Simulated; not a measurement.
# Rh2FeSn, a composed functional +U: a self-consistent calculation at fixed positions

Program: an electronic-structure code (development build), plane waves with its own PAW datasets. The cell is a crystal's, with a point defect. It was generated, and needn't be a real material.

## Input

Lengths are in Å, energies in eV and positions fractional. Keys for the starting density, mixing and convergence are left out.

```yaml
crystal:
  lattice:
    - [0.008871, 3.159974, 3.096151]
    - [3.266935, 0.011017, 3.094006]
    - [3.298188, 3.189082, -0.020236]
  atoms:
    - { symbol: Rh, position: [0.27666, 0.289559, 0.233006] }
    - { symbol: Rh, position: [0.77011, 0.730587, 0.749454] }
    - { symbol: Fe, position: [0.000956, 0.04263, 0.980047] }
    - { symbol: Sn, position: [0.578948, 0.464196, 0.471682] }
kpoints:
  mp_grid: { grid: [5, 5, 5], shift: [0.5, 0.0, 0.5] }
magnetization:
  spin_polarized: false
scf:
  occupations: { method: gaussian, width: 0.0229 }
  lower_state_search: "off"
hamiltonian:
  pseudopotentials: { kind: paw }
  xc: { exchange: r2scan, correlation: pbesol }
  hubbard:
    projectors: all-electron-ortho-atomic
    sites: [{ species: Fe, l: d, u_eff: 2.64 }]
basis:
  ecutwfc: 500
```

## Result

- Free energy: -23381.2050 eV per cell, -5845.3013 eV per atom (its zero depends on the PAW datasets)
- Energy extrapolated to zero smearing: -23381.2049 eV per cell
- Valence electrons: 64
- k-points at the start of the run: 63
- Spin: not polarised

Electrons near each atom are the smooth valence density's integral over a sphere (radii in Å: Rh 1.40, Fe 1.40, Sn 1.40). The spheres may overlap, only waves up to 11 Å⁻¹ are summed, and the values aren't ionic charges.

| Atom | Electrons |
|---|---|
| Rh 1 | 16.32 |
| Rh 2 | 16.31 |
| Fe 3 | 15.39 |
| Sn 4 | 12.44 |

Eigenvalues of the Hubbard occupation matrices (for one spin):

- Fe 3 3d: 0.20 0.22 0.95 0.98 0.98

Long-wave Fourier components of the smooth valence density, as the integral over the cell of the density times exp(-iG·r), in electrons:

| h k l | d, Å | Re | Im |
|---|---|---|---|
| 0 0 1 | 3.705 | 4.46 | -0.03 |
| 1 1 1 | 3.673 | 6.82 | -1.57 |
| 1 0 0 | 3.660 | 3.76 | 4.49 |
| 0 1 0 | 3.658 | -1.67 | -5.15 |
| 0 1 1 | 3.278 | -2.96 | 1.95 |
| 1 0 1 | 3.169 | -2.62 | 0.81 |
| 1 1 0 | 3.105 | -1.90 | -0.89 |
| 1 1 2 | 2.292 | 31.7 | -1.32 |
| 1 -1 0 | 2.264 | 29.3 | -2.88 |
| 1 0 -1 | 2.262 | 29.6 | -8.21 |
| 1 2 1 | 2.246 | 29.0 | -6.18 |
| 0 1 -1 | 2.224 | 29.6 | -5.07 |
| 2 1 1 | 2.212 | 28.6 | -9.24 |
| 0 1 2 | 1.972 | 5.17 | -2.94 |

This state isn't known to be the ground state. Spin polarisation was switched off, and a magnetic state may lie much lower.
